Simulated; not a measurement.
# H8Ru2Mg4, a composed functional: a self-consistent calculation at fixed positions

Program: an electronic-structure code (development build), plane waves with its own PAW datasets. The cell is strained, with displaced atoms. It was generated, and needn't be a real material.

## Input

Lengths are in Å, energies in eV and positions fractional. Keys for the starting density, mixing and convergence are left out.

```yaml
crystal:
  lattice:
    - [3.517919, 4.34388, -0.107953]
    - [3.451258, -4.28836, 0.068954]
    - [0.026853, 0.101453, -4.748481]
  atoms:
    - { symbol: H, position: [0.25884, 0.706081, 0.479034] }
    - { symbol: H, position: [0.747751, 0.282318, 0.032692] }
    - { symbol: H, position: [0.737642, 0.319268, 0.512991] }
    - { symbol: H, position: [0.260245, 0.678287, 0.977847] }
    - { symbol: Ru, position: [0.101939, 0.877614, 0.785847] }
    - { symbol: Ru, position: [0.863933, 0.169155, 0.259234] }
    - { symbol: H, position: [0.876126, 0.666515, 0.768973] }
    - { symbol: H, position: [0.116552, 0.37649, 0.295199] }
    - { symbol: H, position: [0.626409, 0.847417, 0.212186] }
    - { symbol: H, position: [0.327011, 0.127957, 0.713278] }
    - { symbol: Mg, position: [0.688539, 0.00478, 0.775591] }
    - { symbol: Mg, position: [0.346486, 0.071951, 0.246296] }
    - { symbol: Mg, position: [0.941884, 0.670677, 0.207197] }
    - { symbol: Mg, position: [0.044396, 0.366596, 0.785894] }
kpoints:
  mp_grid: { grid: [4, 4, 4], shift: [0.0, 0.5, 0.5] }
magnetization:
  spin_polarized: false
scf:
  occupations: { method: cold, width: 0.0462 }
  lower_state_search: "off"
hamiltonian:
  pseudopotentials: { kind: paw }
  xc: { exchange: r2scan, correlation: pbe }
basis:
  ecutwfc: 500
```

## Result

- Free energy: -19616.8466 eV per cell, -1401.2033 eV per atom (its zero depends on the PAW datasets)
- Energy extrapolated to zero smearing: -19616.8466 eV per cell
- Valence electrons: 80
- k-points at the start of the run: 32
- Spin: not polarised

Electrons near each atom are the smooth valence density's integral over a sphere (radii in Å: H 0.66, Ru 1.40, Mg 1.40). The spheres may overlap, only waves up to 11 Å⁻¹ are summed, and the values aren't ionic charges.

| Atom | Electrons |
|---|---|
| H 1 | 0.62 |
| H 2 | 0.85 |
| H 3 | 0.71 |
| H 4 | 0.66 |
| Ru 5 | 15.63 |
| Ru 6 | 15.77 |
| H 7 | 0.81 |
| H 8 | 0.74 |
| H 9 | 0.63 |
| H 10 | 0.71 |
| Mg 11 | 9.22 |
| Mg 12 | 8.95 |
| Mg 13 | 9.28 |
| Mg 14 | 9.24 |

Long-wave Fourier components of the smooth valence density, as its integral over the cell times exp(-iG·r), in electrons:

| h k l | d, Å | Re | Im |
|---|---|---|---|
| 1 0 0 | 5.462 | 28.5 | 3.67 |
| 0 1 0 | 5.380 | 21.9 | -5.06 |
| 0 0 1 | 4.745 | 7.70 | -0.39 |
| 1 -1 0 | 4.313 | -14.0 | -1.80 |
| 1 0 1 | 3.646 | 11.4 | 3.12 |
| 0 1 -1 | 3.591 | 9.51 | 1.29 |
| 0 1 1 | 3.528 | -7.49 | 4.93 |
| 1 0 -1 | 3.522 | -1.94 | -3.63 |
| 1 1 0 | 3.484 | 0.37 | 3.23 |
| 1 -1 1 | 3.260 | -5.64 | -0.38 |
| 1 -1 -1 | 3.127 | 4.15 | -3.59 |
| 1 1 1 | 2.823 | -6.79 | 4.80 |
| 1 1 -1 | 2.794 | 3.42 | -0.88 |
| 2 0 0 | 2.731 | 2.08 | 2.79 |

This state isn't known to be the ground state.
